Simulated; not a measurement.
# LaO2Ag, PBE: a self-consistent calculation at fixed positions

Program: an electronic-structure code (development build), plane waves with its own PAW datasets. The cell is a known structure type with other elements put in, then strained and with its atoms displaced. It was generated, and needn't be a real material.

## Input

Lengths are in Å, energies in eV and positions fractional. Keys for the starting density, mixing and convergence are left out.

```yaml
crystal:
  lattice:
    - [3.445908, 0.036389, 0.018858]
    - [-1.69144, 2.845987, 0.061223]
    - [0.017971, -1.740821, 7.059553]
  atoms:
    - { symbol: La, position: [0.496148, 0.994888, 0.498256] }
    - { symbol: O, position: [0.103316, 0.207276, 0.332817] }
    - { symbol: O, position: [0.880996, 0.768838, 0.656519] }
    - { symbol: Ag, position: [0.006935, 0.991767, 0.998717] }
kpoints:
  mp_grid: { grid: [6, 6, 3], shift: [0.0, 0.0, 0.0] }
magnetization:
  spin_polarized: false
scf:
  occupations: { method: fermi_dirac }
  lower_state_search: "off"
hamiltonian:
  pseudopotentials: { kind: paw }
  xc: pbe
basis:
  ecutwfc: 420
```

## Result

- Free energy: -14977.1630 eV per cell, -3744.2908 eV per atom (its zero depends on the PAW datasets)
- Energy extrapolated to zero smearing: -14977.1605 eV per cell
- Valence electrons: 42
- k-points at the start of the run: 56
- Spin: not polarised

Electrons near each atom are the smooth valence density's integral over a sphere (radii in Å: La 1.40, O 0.95, Ag 1.40). The spheres may overlap, only waves up to 11 Å⁻¹ are summed, and the values aren't ionic charges.

| Atom | Electrons |
|---|---|
| La 1 | 8.71 |
| O 2 | 5.70 |
| O 3 | 5.72 |
| Ag 4 | 17.77 |

Long-wave Fourier components of the smooth valence density, as its integral over the cell times exp(-iG·r), in electrons:

| h k l | d, Å | Re | Im |
|---|---|---|---|
| 0 0 1 | 7.100 | 2.41 | -0.17 |
| 0 0 2 | 3.550 | 14.8 | 0.04 |
| 1 0 0 | 2.965 | 15.3 | -0.30 |
| 1 -1 0 | 2.903 | 15.3 | -1.32 |
| 1 0 -1 | 2.845 | 17.1 | -0.56 |
| 0 1 -1 | 2.818 | 14.7 | 0.71 |
| 1 -1 1 | 2.808 | 16.7 | -1.02 |
| 0 1 0 | 2.797 | 17.2 | 0.86 |
| 1 0 1 | 2.639 | 6.86 | -0.94 |
| 1 -1 -1 | 2.581 | 6.62 | -0.76 |
| 0 1 -2 | 2.471 | 6.08 | 0.35 |
| 0 1 1 | 2.430 | 0.71 | -0.26 |
| 1 0 -2 | 2.404 | 0.85 | -0.51 |
| 1 -1 2 | 2.393 | 0.91 | -1.14 |

This state isn't known to be the ground state.
